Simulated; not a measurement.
# Tb2Si10, PBE: a self-consistent calculation at fixed positions

Program: an electronic-structure code (development build), plane waves with its own PAW datasets. The cell is a known structure type with other elements put in, at an estimated volume. It was generated, and needn't be a real material.

## Input

Lengths are in Å, energies in eV and positions fractional. Keys for the starting density, mixing and convergence are left out.

```yaml
crystal:
  lattice:
    - [3.74078211, 3.74078211, 7.48156422]
    - [-3.74078211, 3.74078211, 0.0]
    - [3.74078211, 3.74078211, 0.0]
  atoms:
    - { symbol: Tb, position: [0.0, 0.0, 0.0] }
    - { symbol: Tb, position: [0.5, 0.5, 0.0] }
    - { symbol: Si, position: [0.25, 0.0, 0.25] }
    - { symbol: Si, position: [0.75, 0.5, 0.25] }
    - { symbol: Si, position: [0.125, 0.5, 0.625] }
    - { symbol: Si, position: [0.625, 0.0, 0.625] }
    - { symbol: Si, position: [0.375, 0.75, 0.625] }
    - { symbol: Si, position: [0.875, 0.25, 0.625] }
    - { symbol: Si, position: [0.125, 0.5, 0.125] }
    - { symbol: Si, position: [0.625, 0.0, 0.125] }
    - { symbol: Si, position: [0.375, 0.25, 0.625] }
    - { symbol: Si, position: [0.875, 0.75, 0.625] }
kpoints:
  mp_grid: { grid: [3, 4, 4], shift: [0.0, 0.0, 0.0] }
magnetization:
  spin_polarized: true
scf:
  occupations: { method: fermi_dirac }
hamiltonian:
  pseudopotentials: { kind: paw }
  xc: pbe
basis:
  ecutwfc: 420
```

## Result

- Free energy: -26245.3859 eV per cell, -2187.1155 eV per atom (its zero depends on the PAW datasets)
- Energy extrapolated to zero smearing: -26245.1231 eV per cell
- Valence electrons: 78
- k-points at the start of the run: 21
- Spin: collinear
- Total spin moment of the cell: about 11.5 μB

Electrons near each atom are the smooth valence density's integral over a sphere (radii in Å: Tb 1.40, Si 1.40). The spheres may overlap, only waves up to 11 Å⁻¹ are summed, and the values aren't ionic charges. The spin moments are the program's own, from other spheres that don't overlap.

| Atom | Electrons | Spin moment, μB |
|---|---|---|
| Tb 1 | 16.85 | 5.86 |
| Tb 2 | 16.85 | 5.86 |
| Si 3 | 2.95 | 0.00 |
| Si 4 | 2.95 | 0.00 |
| Si 5 | 3.34 | -0.02 |
| Si 6 | 3.34 | -0.02 |
| Si 7 | 3.34 | -0.03 |
| Si 8 | 3.34 | -0.03 |
| Si 9 | 3.34 | -0.02 |
| Si 10 | 3.34 | -0.02 |
| Si 11 | 3.34 | -0.03 |
| Si 12 | 3.34 | -0.03 |

Long-wave Fourier components of the smooth valence density, as its integral over the cell times exp(-iG·r), in electrons:

| h k l | d, Å | Re | Im |
|---|---|---|---|
| 0 0 1 | 4.319 | 22.8 | 1.81 |
| 1 1 0 | 4.319 | 22.8 | 1.81 |
| 1 -1 0 | 4.319 | 22.8 | 1.81 |
| 2 0 1 | 4.319 | 22.8 | -1.81 |
| 1 1 1 | 3.741 | 23.4 | 0.00 |
| 1 -1 1 | 3.741 | 23.4 | 0.00 |
| 2 0 0 | 3.741 | 23.4 | 0.00 |
| 0 2 0 | 2.645 | 21.9 | 0.00 |
| 1 1 -1 | 2.645 | 21.9 | 0.00 |
| 1 -1 -1 | 2.645 | 21.9 | 0.00 |
| 2 0 2 | 2.645 | 21.9 | 0.00 |
| 3 1 1 | 2.645 | 21.9 | 0.00 |
| 3 -1 1 | 2.645 | 21.9 | 0.00 |
| 0 2 1 | 2.256 | 18.2 | -1.12 |

This state isn't known to be the ground state. An open f shell has many self-consistent states, and a run often ends in a higher one.
